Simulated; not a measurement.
# Ni2Mn, LDA: a self-consistent calculation at fixed positions

Program: an electronic-structure code (development build), plane waves with its own PAW datasets. The cell is a known structure type with other elements put in, at an estimated volume, with no exact symmetry. It was generated, and needn't be a real material.

## Input

Lengths are in Å, energies in eV and positions fractional. Keys for the starting density, mixing and convergence are left out.

```yaml
crystal:
  lattice:
    - [2.68171374, -0.10454408, -0.02343365]
    - [-1.31451868, 2.22781422, 0.02104144]
    - [-0.01203797, 0.2590078, 6.48699878]
  atoms:
    - { symbol: Ni, position: [0.021810476, 0.042052588, 0.000410695], spin: 1.22, spin_axis: [-0.3251, -0.16684, -0.93084] }
    - { symbol: Ni, position: [0.345503849, 0.634729696, 0.326756782], spin: 1.22, spin_axis: [-0.62279, 0.37285, 0.68783] }
    - { symbol: Mn, position: [0.688054585, 0.357349602, 0.64987149], spin: 2.74, spin_axis: [0.9479, -0.206, 0.24301] }
kpoints:
  mp_grid: { grid: [8, 8, 3], shift: [0.5, 0.0, 0.5] }
magnetization:
  noncollinear: true
  spin_orbit: false
scf:
  occupations: { method: gaussian, width: 0.0617 }
hamiltonian:
  pseudopotentials: { kind: paw }
  xc: lda
basis:
  ecutwfc: 420
```

## Result

The moments were held by a constraint that the input above leaves out: spin_locking {"lock_directions": true}.

- Free energy: -15386.8092 eV per cell, -5128.9364 eV per atom (its zero depends on the PAW datasets)
- Energy extrapolated to zero smearing: -15386.8014 eV per cell
- Valence electrons: 51
- k-points at the start of the run: 192
- Spin: spinor wavefunctions
- Total spin moment of the cell: about (2.4, -0.5, 0.6) μB

Electrons near each atom are the smooth valence density's integral over a sphere (radii in Å: Ni 1.38, Mn 1.40). The spheres may overlap, only waves up to 11 Å⁻¹ are summed, and the values aren't ionic charges. The spin moments are the program's own, under a smooth weight round each atom that overlaps its neighbours', so an atom can show some of a neighbour's spin and they needn't add up to the total.

| Atom | Electrons | Spin moment (x, y, z), μB |
|---|---|---|
| Ni 1 | 17.64 | 0.01, 0.00, 0.00 |
| Ni 2 | 17.74 | 0.03, -0.01, 0.01 |
| Mn 3 | 14.58 | 2.18, -0.47, 0.56 |

Long-wave Fourier components of the smooth valence density, as its integral over the cell times exp(-iG·r), in electrons:

| h k l | d, Å | Re | Im |
|---|---|---|---|
| 0 0 1 | 6.486 | 0.95 | -3.87 |
| 0 0 2 | 3.243 | 2.74 | 1.18 |
| 1 -1 0 | 2.310 | 4.57 | 5.32 |
| 1 0 0 | 2.256 | 1.71 | -3.30 |
| 1 -1 -1 | 2.199 | -0.67 | 1.37 |
| 0 1 0 | 2.173 | -1.66 | -0.86 |
| 0 0 3 | 2.162 | 29.8 | 3.80 |
| 1 -1 1 | 2.154 | 29.7 | -0.23 |
| 1 0 1 | 2.140 | 1.59 | 1.43 |
| 1 0 -1 | 2.122 | 29.4 | -4.63 |
| 0 1 1 | 2.088 | 28.7 | -0.61 |
| 0 1 -1 | 2.034 | 4.48 | -5.34 |
| 1 -1 -2 | 1.911 | 26.3 | -3.58 |
| 1 0 2 | 1.864 | 26.5 | -0.81 |
